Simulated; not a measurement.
# Ir2B6V2, r2SCAN: a self-consistent calculation at fixed positions

Program: an electronic-structure code (development build), plane waves with its own PAW datasets. The cell is a known structure type with other elements put in, at an estimated volume. It was generated, and needn't be a real material.

## Input

Lengths are in Å, energies in eV and positions fractional. Keys for the starting density, mixing and convergence are left out.

```yaml
crystal:
  lattice:
    - [3.091601, 0.0, 0.0]
    - [1.5458, -8.923946, 0.0]
    - [0.0, 0.0, -3.030582]
  atoms:
    - { symbol: Ir, position: [0.205, 0.59, 0.75] }
    - { symbol: Ir, position: [0.795, 0.41, 0.25] }
    - { symbol: B, position: [0.653, 0.694, 0.75] }
    - { symbol: B, position: [0.347, 0.306, 0.25] }
    - { symbol: V, position: [0.928, 0.144, 0.75] }
    - { symbol: V, position: [0.072, 0.856, 0.25] }
    - { symbol: B, position: [0.326, 0.348, 0.75] }
    - { symbol: B, position: [0.674, 0.652, 0.25] }
    - { symbol: B, position: [0.525, 0.95, 0.75] }
    - { symbol: B, position: [0.475, 0.05, 0.25] }
kpoints:
  mp_grid: { grid: [6, 2, 6], shift: [0.0, 0.5, 0.5] }
magnetization:
  spin_polarized: false
scf:
  occupations: { method: fermi_dirac, width: 0.0411 }
  lower_state_search: "off"
hamiltonian:
  pseudopotentials: { kind: paw }
  xc: r2scan
basis:
  ecutwfc: 500
```

## Result

- Free energy: -30668.1217 eV per cell, -3066.8122 eV per atom (its zero depends on the PAW datasets)
- Energy extrapolated to zero smearing: -30668.1040 eV per cell
- Valence electrons: 78
- k-points at the start of the run: 18
- Spin: not polarised

Electrons near each atom are the smooth valence density's integral over a sphere (radii in Å: Ir 1.40, B 1.15, V 1.40). The spheres may overlap, only waves up to 11 Å⁻¹ are summed, and the values aren't ionic charges.

| Atom | Electrons |
|---|---|
| Ir 1 | 17.43 |
| Ir 2 | 17.43 |
| B 3 | 4.75 |
| B 4 | 4.75 |
| V 5 | 12.57 |
| V 6 | 12.57 |
| B 7 | 4.00 |
| B 8 | 4.00 |
| B 9 | 3.25 |
| B 10 | 3.25 |

Long-wave Fourier components of the smooth valence density, as its integral over the cell times exp(-iG·r), in electrons:

| h k l | d, Å | Re | Im |
|---|---|---|---|
| 0 1 0 | 8.924 | -11.5 | 0.00 |
| 0 2 0 | 4.462 | 5.07 | 0.00 |
| 1 0 0 | 3.046 | 15.0 | 0.00 |
| 1 1 0 | 3.046 | 15.0 | 0.00 |
| 0 3 0 | 2.975 | -5.59 | 0.00 |
| 0 1 1 | 2.870 | 1.23 | 0.00 |
| 0 1 -1 | 2.870 | -1.23 | 0.00 |
| 1 2 0 | 2.743 | -7.60 | 0.00 |
| 1 -1 0 | 2.743 | -7.60 | 0.00 |
| 0 2 1 | 2.507 | 27.0 | 0.00 |
| 0 2 -1 | 2.507 | -27.0 | 0.00 |
| 1 3 0 | 2.337 | 3.47 | 0.00 |
| 1 -2 0 | 2.337 | 3.47 | 0.00 |
| 0 4 0 | 2.231 | -21.0 | 0.00 |

This state isn't known to be the ground state.
